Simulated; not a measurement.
# GaAg2Br6, PBE: a self-consistent calculation at fixed positions

Program: an electronic-structure code (development build), plane waves with its own PAW datasets. The cell is a known structure type with other elements put in, then strained and with its atoms displaced. It was generated, and needn't be a real material.

## Input

Lengths are in Å, energies in eV and positions fractional. Keys for the starting density, mixing and convergence are left out.

```yaml
crystal:
  lattice:
    - [6.892049, -0.07232, 0.091245]
    - [-3.508655, 6.012294, -0.058542]
    - [-3.389486, 2.015547, 5.833896]
  atoms:
    - { symbol: Ga, position: [0.511939, 0.503205, 0.510191] }
    - { symbol: Ag, position: [0.755964, 0.231521, 0.304702] }
    - { symbol: Ag, position: [0.240202, 0.776398, 0.702552] }
    - { symbol: Br, position: [0.368962, 0.279801, 0.232702] }
    - { symbol: Br, position: [0.750803, 0.865759, 0.243883] }
    - { symbol: Br, position: [0.146439, 0.606741, 0.282085] }
    - { symbol: Br, position: [0.64497, 0.760614, 0.745806] }
    - { symbol: Br, position: [0.258185, 0.143681, 0.761818] }
    - { symbol: Br, position: [0.856498, 0.388264, 0.763508] }
kpoints:
  mp_grid: { grid: [3, 3, 3], shift: [0.0, 0.5, 0.5] }
magnetization:
  spin_polarized: false
scf:
  occupations: { method: fermi_dirac }
  lower_state_search: "off"
hamiltonian:
  pseudopotentials: { kind: paw }
  xc: pbe
basis:
  ecutwfc: 420
```

## Result

- Free energy: -35666.8675 eV per cell, -3962.9853 eV per atom (its zero depends on the PAW datasets)
- Energy extrapolated to zero smearing: -35666.7519 eV per cell
- Valence electrons: 93
- k-points at the start of the run: 14
- Spin: not polarised

Electrons near each atom are the smooth valence density's integral over a sphere (radii in Å: Ga 1.40, Ag 1.40, Br 1.40). The spheres may overlap, only waves up to 11 Å⁻¹ are summed, and the values aren't ionic charges.

| Atom | Electrons |
|---|---|
| Ga 1 | 11.94 |
| Ag 2 | 17.86 |
| Ag 3 | 17.84 |
| Br 4 | 6.04 |
| Br 5 | 6.03 |
| Br 6 | 6.06 |
| Br 7 | 6.03 |
| Br 8 | 6.04 |
| Br 9 | 6.07 |

Long-wave Fourier components of the smooth valence density, as its integral over the cell times exp(-iG·r), in electrons:

| h k l | d, Å | Re | Im |
|---|---|---|---|
| 0 0 1 | 5.882 | -21.6 | 1.08 |
| 0 1 0 | 5.666 | -8.72 | -0.13 |
| 1 -1 -1 | 5.657 | -8.64 | -0.08 |
| 1 0 0 | 5.644 | -10.3 | 1.12 |
| 1 -1 0 | 5.034 | -14.8 | -0.85 |
| 0 1 1 | 4.939 | -15.9 | -0.06 |
| 1 0 -1 | 4.867 | -15.2 | -0.90 |
| 1 0 1 | 3.572 | 31.2 | -1.17 |
| 0 1 -1 | 3.556 | 32.3 | -1.63 |
| 1 -1 -2 | 3.517 | 30.1 | 4.69 |
| 1 -2 -1 | 3.480 | 29.4 | 1.50 |
| 2 -1 -1 | 3.445 | 26.5 | 0.66 |
| 1 1 0 | 3.418 | 26.6 | -0.09 |
| 1 -1 1 | 3.079 | 6.01 | 0.37 |

This state isn't known to be the ground state.
